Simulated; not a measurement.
# Ga4NiCoY2, revPBE +U with spin-orbit coupling: a self-consistent calculation at fixed positions

Program: an electronic-structure code (development build), plane waves with its own PAW datasets. The cell is a crystal's, with a point defect. It was generated, and needn't be a real material.

## Input

Lengths are in Å, energies in eV and positions fractional. Keys for the starting density, mixing and convergence are left out.

```yaml
crystal:
  lattice:
    - [4.048731, -0.046833, -0.075346]
    - [2.081333, -4.952794, -0.084258]
    - [0.120743, -0.061371, -6.74024]
  atoms:
    - { symbol: Ga, position: [0.392358, 0.285078, 0.947274] }
    - { symbol: Ga, position: [0.660061, 0.709443, 0.449923] }
    - { symbol: Ga, position: [0.647276, 0.6991, 0.064487] }
    - { symbol: Ga, position: [0.391201, 0.300756, 0.563082] }
    - { symbol: Ni, position: [0.806756, 0.407403, 0.742981], spin: 2, spin_axis: [0.99976, -0.01156, -0.01861] }
    - { symbol: Co, position: [0.220299, 0.567969, 0.226199], spin: 3, spin_axis: [0.99976, -0.01156, -0.01861] }
    - { symbol: "Y", position: [0.0358, 0.845888, 0.722368] }
    - { symbol: "Y", position: [0.894149, 0.158915, 0.250765] }
kpoints:
  mp_grid: { grid: [5, 4, 3], shift: [0.5, 0.5, 0.5] }
magnetization:
  noncollinear: true
  spin_orbit: true
scf:
  occupations: { method: gaussian, width: 0.076 }
hamiltonian:
  pseudopotentials: { kind: paw_fr }
  xc: revpbe
  hubbard:
    projectors: all-electron-ortho-atomic
    sites:
      - { species: Co, l: d, u_eff: 5.12 }
      - { species: Ni, l: d, u_eff: 2.79 }
basis:
  ecutwfc: 420
```

## Result

- Free energy: -33829.3631 eV per cell, -4228.6704 eV per atom (its zero depends on the PAW datasets)
- Energy extrapolated to zero smearing: -33829.3583 eV per cell
- Valence electrons: 109
- k-points at the start of the run: 60
- Spin: spinor wavefunctions
- Total spin moment of the cell: about (1.1, 0.2, -0.9) μB

Electrons near each atom are the smooth valence density's integral over a sphere (radii in Å: Ga 1.40, Ni 1.38, Co 1.39, Y 1.40). The spheres may overlap, only waves up to 11 Å⁻¹ are summed, and the values aren't ionic charges. The spin moments are the program's own, under a smooth weight round each atom that overlaps its neighbours', so an atom can show some of a neighbour's spin and they needn't add up to the total.

| Atom | Electrons | Spin moment (x, y, z), μB |
|---|---|---|
| Ga 1 | 12.30 | 0.00, 0.00, 0.00 |
| Ga 2 | 12.29 | -0.02, 0.00, 0.01 |
| Ga 3 | 12.28 | 0.00, 0.00, 0.00 |
| Ga 4 | 12.34 | -0.01, 0.00, 0.01 |
| Ni 5 | 17.94 | -0.02, 0.00, 0.02 |
| Co 6 | 16.85 | 1.24, 0.20, -1.03 |
| Y 7 | 8.99 | -0.02, 0.00, 0.02 |
| Y 8 | 9.00 | -0.04, -0.01, 0.04 |

Eigenvalues of the Hubbard occupation matrices (spin and orbital together):

- Ni 5 3d: 0.83 0.86 0.89 0.89 0.90 0.90 0.91 0.92 0.93 0.93
- Co 6 3d: 0.09 0.16 0.90 0.92 0.93 0.94 0.94 0.95 0.96 0.96

Long-wave Fourier components of the smooth valence density, as its integral over the cell times exp(-iG·r), in electrons:

| h k l | d, Å | Re | Im |
|---|---|---|---|
| 0 0 1 | 6.736 | -0.12 | 1.17 |
| 0 1 0 | 4.928 | -30.6 | -2.88 |
| 0 1 1 | 4.012 | 15.1 | -0.48 |
| 0 1 -1 | 3.944 | -18.5 | -0.93 |
| 1 1 0 | 3.773 | -3.01 | 4.09 |
| 1 0 0 | 3.713 | -7.92 | 6.93 |
| 0 0 2 | 3.368 | -9.78 | -9.48 |
| 1 1 1 | 3.350 | 9.33 | 1.37 |
| 1 0 1 | 3.289 | -13.1 | -0.94 |
| 1 1 -1 | 3.236 | -9.45 | 0.86 |
| 1 0 -1 | 3.216 | 10.1 | -5.20 |
| 0 1 2 | 2.804 | 12.0 | 7.63 |
| 0 1 -2 | 2.758 | 6.76 | -2.07 |
| 1 2 0 | 2.579 | 15.8 | -4.30 |

This state isn't known to be the ground state.
